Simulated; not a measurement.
# Ba2ZrN2, PBE: a self-consistent calculation at fixed positions

Program: an electronic-structure code (development build), plane waves with its own PAW datasets. The cell is a known structure type with other elements put in, then strained and with its atoms displaced. It was generated, and needn't be a real material.

## Input

Lengths are in Å, energies in eV and positions fractional. Keys for the starting density, mixing and convergence are left out.

```yaml
crystal:
  lattice:
    - [0.003034, 4.298101, -0.029834]
    - [4.293539, 0.003034, 0.012427]
    - [2.12875, 2.19747, -6.709572]
  atoms:
    - { symbol: Ba, position: [0.322039, 0.306946, 0.327878] }
    - { symbol: Ba, position: [0.650724, 0.681399, 0.695709] }
    - { symbol: Zr, position: [0.042857, 0.001036, 0.005192] }
    - { symbol: "N", position: [0.116079, 0.1517, 0.714383] }
    - { symbol: "N", position: [0.829642, 0.86588, 0.281547] }
kpoints:
  mp_grid: { grid: [5, 5, 3], shift: [0.5, 0.0, 0.0] }
magnetization:
  spin_polarized: false
scf:
  occupations: { method: fermi_dirac }
  lower_state_search: "off"
hamiltonian:
  pseudopotentials: { kind: paw }
  xc: pbe
basis:
  ecutwfc: 420
```

## Result

- Free energy: -16852.7949 eV per cell, -3370.5590 eV per atom (its zero depends on the PAW datasets)
- Energy extrapolated to zero smearing: -16852.7559 eV per cell
- Valence electrons: 42
- k-points at the start of the run: 38
- Spin: not polarised

Electrons near each atom are the smooth valence density's integral over a sphere (radii in Å: Ba 1.40, Zr 1.40, N 1.02). The spheres may overlap, only waves up to 11 Å⁻¹ are summed, and the values aren't ionic charges.

| Atom | Electrons |
|---|---|
| Ba 1 | 7.43 |
| Ba 2 | 7.41 |
| Zr 3 | 10.56 |
| N 4 | 4.79 |
| N 5 | 4.85 |

Long-wave Fourier components of the smooth valence density, as its integral over the cell times exp(-iG·r), in electrons:

| h k l | d, Å | Re | Im |
|---|---|---|---|
| 0 0 1 | 6.700 | 1.88 | 0.11 |
| 1 0 1 | 4.109 | 6.70 | -1.39 |
| 0 1 0 | 4.096 | 9.09 | -0.52 |
| 0 1 1 | 4.082 | 5.90 | -0.25 |
| 1 0 0 | 4.076 | 7.39 | -1.65 |
| 0 0 2 | 3.350 | -6.13 | 0.19 |
| 1 0 2 | 3.119 | 6.67 | -3.75 |
| 0 1 -1 | 3.104 | 6.87 | 1.41 |
| 0 1 2 | 3.087 | 6.37 | -0.99 |
| 1 0 -1 | 3.076 | 6.58 | -1.32 |
| 1 1 1 | 3.040 | 19.7 | -0.52 |
| 1 -1 0 | 3.035 | 19.7 | 0.44 |
| 1 -1 1 | 2.779 | 0.62 | -1.84 |
| 1 1 2 | 2.774 | 2.59 | -1.97 |

This state isn't known to be the ground state.
